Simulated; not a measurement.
# Ba2BiSbO6, a composed functional: a self-consistent calculation at fixed positions

Program: an electronic-structure code (development build), plane waves with its own PAW datasets. The cell is strained, with displaced atoms. It was generated, and needn't be a real material.

## Input

Lengths are in Å, energies in eV and positions fractional. Keys for the starting density, mixing and convergence are left out.

```yaml
crystal:
  lattice:
    - [0.095309, 5.829405, -0.09662]
    - [2.935242, -2.935205, 4.312779]
    - [3.370793, 3.031292, -4.531647]
  atoms:
    - { symbol: Ba, position: [0.259759, 0.757075, 0.249112] }
    - { symbol: Ba, position: [0.766399, 0.225659, 0.728637] }
    - { symbol: Bi, position: [0.033023, 0.017362, 0.968387] }
    - { symbol: Sb, position: [0.511846, 0.528691, 0.512944] }
    - { symbol: O, position: [0.286729, 0.337267, 0.803139] }
    - { symbol: O, position: [0.729266, 0.667887, 0.216226] }
    - { symbol: O, position: [0.228595, 0.248428, 0.304361] }
    - { symbol: O, position: [0.3339, 0.769849, 0.686242] }
    - { symbol: O, position: [0.791725, 0.773126, 0.704624] }
    - { symbol: O, position: [0.688424, 0.2422, 0.273345] }
kpoints:
  mp_grid: { grid: [4, 4, 4], shift: [0.0, 0.5, 0.0] }
magnetization:
  spin_polarized: false
scf:
  occupations: { method: fermi_dirac }
  lower_state_search: "off"
hamiltonian:
  pseudopotentials: { kind: paw }
  xc: { exchange: slater, correlation: pbe }
basis:
  ecutwfc: 420
```

## Result

- Free energy: -32985.8550 eV per cell, -3298.5855 eV per atom (its zero depends on the PAW datasets)
- Energy extrapolated to zero smearing: -32985.8550 eV per cell
- Valence electrons: 86
- k-points at the start of the run: 32
- Spin: not polarised

Electrons near each atom are the smooth valence density's integral over a sphere (radii in Å: Ba 1.40, Bi 1.40, Sb 1.40, O 0.95). The spheres may overlap, only waves up to 11 Å⁻¹ are summed, and the values aren't ionic charges.

| Atom | Electrons |
|---|---|
| Ba 1 | 7.34 |
| Ba 2 | 7.35 |
| Bi 3 | 12.76 |
| Sb 4 | 14.04 |
| O 5 | 5.59 |
| O 6 | 5.56 |
| O 7 | 5.53 |
| O 8 | 5.76 |
| O 9 | 5.62 |
| O 10 | 5.57 |

Long-wave Fourier components of the smooth valence density, as the integral over the cell of the density times exp(-iG·r), in electrons:

| h k l | d, Å | Re | Im |
|---|---|---|---|
| 0 0 1 | 5.289 | -4.86 | 2.53 |
| 0 1 0 | 4.936 | -2.82 | 0.89 |
| 1 -1 1 | 4.915 | -5.18 | 0.83 |
| 1 0 0 | 4.778 | -4.97 | -1.08 |
| 0 1 -1 | 4.364 | 18.9 | -6.56 |
| 1 0 1 | 4.339 | 19.4 | -1.14 |
| 1 -1 0 | 4.212 | 20.7 | 1.64 |
| 1 -1 2 | 3.196 | 16.4 | 5.80 |
| 0 1 1 | 3.145 | 12.5 | -1.11 |
| 1 0 -1 | 3.072 | 15.4 | -3.19 |
| 1 -2 1 | 2.991 | 15.2 | 2.32 |
| 1 1 0 | 2.970 | 14.7 | -4.01 |
| 2 -1 1 | 2.913 | 14.8 | -2.85 |
| 1 0 2 | 2.733 | 7.89 | 1.76 |

This state isn't known to be the ground state.
